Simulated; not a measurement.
# SnI4Pd, PBE: a self-consistent calculation at fixed positions

Program: an electronic-structure code (development build), plane waves with its own PAW datasets. The cell is a crystal's, with a point defect. It was generated, and needn't be a real material.

## Input

Lengths are in Å, energies in eV and positions fractional. Keys for the starting density, mixing and convergence are left out.

```yaml
crystal:
  lattice:
    - [6.28434, -0.029238, -0.014217]
    - [-0.029238, 6.402879, 0.081768]
    - [-0.014217, 0.081768, 6.480916]
  atoms:
    - { symbol: Sn, position: [0.999497, 0.995365, 0.024332] }
    - { symbol: I, position: [0.236066, 0.244828, 0.249447] }
    - { symbol: I, position: [0.79944, 0.812497, 0.249584] }
    - { symbol: I, position: [0.28058, 0.735772, 0.710846] }
    - { symbol: I, position: [0.745808, 0.279166, 0.776632] }
    - { symbol: Pd, position: [0.288871, 0.819142, 0.346003] }
kpoints:
  mp_grid: { grid: [3, 3, 3], shift: [0.0, 0.0, 0.0] }
magnetization:
  spin_polarized: false
scf:
  occupations: { method: fermi_dirac }
  lower_state_search: "off"
hamiltonian:
  pseudopotentials: { kind: paw }
  xc: pbe
basis:
  ecutwfc: 420
```

## Result

- Free energy: -43046.7582 eV per cell, -7174.4597 eV per atom (its zero depends on the PAW datasets)
- Energy extrapolated to zero smearing: -43046.7249 eV per cell
- Valence electrons: 100
- k-points at the start of the run: 14
- Spin: not polarised

Electrons near each atom are the smooth valence density's integral over a sphere (radii in Å: Sn 1.40, I 1.40, Pd 1.40). The spheres may overlap, only waves up to 11 Å⁻¹ are summed, and the values aren't ionic charges.

| Atom | Electrons |
|---|---|
| Sn 1 | 12.54 |
| I 2 | 15.11 |
| I 3 | 15.34 |
| I 4 | 15.13 |
| I 5 | 15.04 |
| Pd 6 | 17.25 |

Long-wave Fourier components of the smooth valence density, as its integral over the cell times exp(-iG·r), in electrons:

| h k l | d, Å | Re | Im |
|---|---|---|---|
| 0 0 1 | 6.479 | 1.62 | -15.7 |
| 0 1 0 | 6.401 | 21.0 | 14.0 |
| 1 0 0 | 6.284 | 10.6 | -16.1 |
| 0 1 1 | 4.612 | 16.9 | -28.6 |
| 1 0 -1 | 4.521 | 25.6 | 20.2 |
| 1 -1 0 | 4.505 | -3.40 | -0.35 |
| 1 0 1 | 4.501 | 0.08 | 6.83 |
| 0 1 -1 | 4.497 | -3.40 | 3.04 |
| 1 1 0 | 4.464 | 24.8 | -5.35 |
| 1 -1 -1 | 3.736 | 19.2 | 36.8 |
| 1 1 1 | 3.701 | 4.73 | 38.6 |
| 1 -1 1 | 3.663 | 16.3 | -36.5 |
| 1 1 -1 | 3.651 | 0.04 | -28.2 |
| 0 0 2 | 3.240 | -37.3 | 7.24 |

This state isn't known to be the ground state.
